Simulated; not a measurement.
# Ru3LuB2, PBE: a self-consistent calculation at fixed positions

Program: an electronic-structure code (development build), plane waves with its own PAW datasets. The cell is strained, with displaced atoms. It was generated, and needn't be a real material.

## Input

Lengths are in Å, energies in eV and positions fractional. Keys for the starting density, mixing and convergence are left out.

```yaml
crystal:
  lattice:
    - [2.75252, 4.73127, 0.014709]
    - [-2.718262, 4.711491, 0.000261]
    - [0.008011, 0.004793, 3.080048]
  atoms:
    - { symbol: Ru, position: [0.478511, 0.516116, 0.482273] }
    - { symbol: Ru, position: [0.499526, 0.014228, 0.44379] }
    - { symbol: Ru, position: [0.010967, 0.44846, 0.479647] }
    - { symbol: Lu, position: [0.01236, 0.959404, 0.944662] }
    - { symbol: B, position: [0.324317, 0.347412, 0.993284] }
    - { symbol: B, position: [0.68815, 0.636342, 0.013157] }
kpoints:
  mp_grid: { grid: [4, 4, 6], shift: [0.5, 0.5, 0.5] }
magnetization:
  spin_polarized: false
scf:
  occupations: { method: fermi_dirac }
  lower_state_search: "off"
hamiltonian:
  pseudopotentials: { kind: paw }
  xc: pbe
basis:
  ecutwfc: 420
```

## Result

- Free energy: -32682.5699 eV per cell, -5447.0950 eV per atom (its zero depends on the PAW datasets)
- Energy extrapolated to zero smearing: -32682.4945 eV per cell
- Valence electrons: 79
- k-points at the start of the run: 48
- Spin: not polarised

Electrons near each atom are the smooth valence density's integral over a sphere (radii in Å: Ru 1.40, Lu 1.40, B 1.15). The spheres may overlap, only waves up to 11 Å⁻¹ are summed, and the values aren't ionic charges.

| Atom | Electrons |
|---|---|
| Ru 1 | 15.54 |
| Ru 2 | 15.43 |
| Ru 3 | 15.59 |
| Lu 4 | 22.94 |
| B 5 | 3.24 |
| B 6 | 3.04 |

Long-wave Fourier components of the smooth valence density, as its integral over the cell times exp(-iG·r), in electrons:

| h k l | d, Å | Re | Im |
|---|---|---|---|
| 1 0 0 | 4.748 | 6.29 | -4.25 |
| 1 1 0 | 4.721 | 6.21 | 2.00 |
| 0 1 0 | 4.719 | 5.41 | 1.21 |
| 0 0 1 | 3.080 | -9.64 | 0.06 |
| 2 1 0 | 2.737 | 9.75 | -2.31 |
| 1 -1 0 | 2.735 | 9.08 | -0.92 |
| 1 2 0 | 2.720 | 6.79 | 13.8 |
| 1 0 1 | 2.591 | 21.8 | 8.68 |
| 1 1 1 | 2.583 | 19.9 | 12.0 |
| 0 1 -1 | 2.583 | 22.8 | 1.84 |
| 1 0 -1 | 2.577 | 21.1 | -7.45 |
| 1 1 -1 | 2.576 | 21.9 | -4.51 |
| 0 1 1 | 2.576 | 19.3 | 10.3 |
| 2 0 0 | 2.374 | 35.2 | -1.16 |

This state isn't known to be the ground state.
